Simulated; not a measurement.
# Bi6Li2Pd, PBE: a self-consistent calculation at fixed positions

Program: an electronic-structure code (development build), plane waves with its own PAW datasets. The cell is a known structure type with other elements put in, at an estimated volume. It was generated, and needn't be a real material.

## Input

Lengths are in Å, energies in eV and positions fractional. Keys for the starting density, mixing and convergence are left out.

```yaml
crystal:
  lattice:
    - [6.43318, 0.0, 0.0]
    - [-3.21659, 5.571302, 0.0]
    - [0.0, 0.0, 6.019803]
  atoms:
    - { symbol: Bi, position: [0.333, 0.0, 0.24] }
    - { symbol: Bi, position: [0.0, 0.333, 0.24] }
    - { symbol: Bi, position: [0.667, 0.667, 0.24] }
    - { symbol: Bi, position: [0.0, 0.667, 0.76] }
    - { symbol: Bi, position: [0.667, 0.0, 0.76] }
    - { symbol: Bi, position: [0.333, 0.333, 0.76] }
    - { symbol: Li, position: [0.3333, 0.6667, 0.5] }
    - { symbol: Li, position: [0.6667, 0.3333, 0.5] }
    - { symbol: Pd, position: [0.0, 0.0, 0.0] }
kpoints:
  mp_grid: { grid: [3, 3, 3], shift: [0.0, 0.0, 0.0] }
magnetization:
  spin_polarized: false
scf:
  occupations: { method: fermi_dirac }
  lower_state_search: "off"
hamiltonian:
  pseudopotentials: { kind: paw }
  xc: pbe
basis:
  ecutwfc: 420
```

## Result

- Free energy: -81759.9969 eV per cell, -9084.4441 eV per atom (its zero depends on the PAW datasets)
- Energy extrapolated to zero smearing: -81759.8900 eV per cell
- Valence electrons: 114
- k-points at the start of the run: 10
- Spin: not polarised

Electrons near each atom are the smooth valence density's integral over a sphere (radii in Å: Bi 1.40, Li 1.40, Pd 1.40). The spheres may overlap, only waves up to 11 Å⁻¹ are summed, and the values aren't ionic charges.

| Atom | Electrons |
|---|---|
| Bi 1 | 12.87 |
| Bi 2 | 12.87 |
| Bi 3 | 12.87 |
| Bi 4 | 12.87 |
| Bi 5 | 12.87 |
| Bi 6 | 12.87 |
| Li 7 | 3.23 |
| Li 8 | 3.23 |
| Pd 9 | 17.84 |

Long-wave Fourier components of the smooth valence density, as its integral over the cell times exp(-iG·r), in electrons:

| h k l | d, Å | Re | Im |
|---|---|---|---|
| 0 0 1 | 6.020 | 15.6 | 0.00 |
| 0 1 0 | 5.571 | 13.3 | 0.00 |
| 1 0 0 | 5.571 | 13.3 | 0.00 |
| 1 -1 0 | 5.571 | 13.3 | 0.00 |
| 1 0 1 | 4.089 | 16.3 | 0.00 |
| 1 0 -1 | 4.089 | 16.3 | 0.00 |
| 0 1 1 | 4.089 | 16.3 | 0.00 |
| 0 1 -1 | 4.089 | 16.3 | 0.00 |
| 1 -1 1 | 4.089 | 16.3 | 0.00 |
| 1 -1 -1 | 4.089 | 16.3 | 0.00 |
| 1 1 0 | 3.217 | -9.14 | 0.00 |
| 2 -1 0 | 3.217 | -9.14 | 0.00 |
| 1 -2 0 | 3.217 | -9.14 | 0.00 |
| 0 0 2 | 3.010 | -31.6 | 0.00 |

This state isn't known to be the ground state.
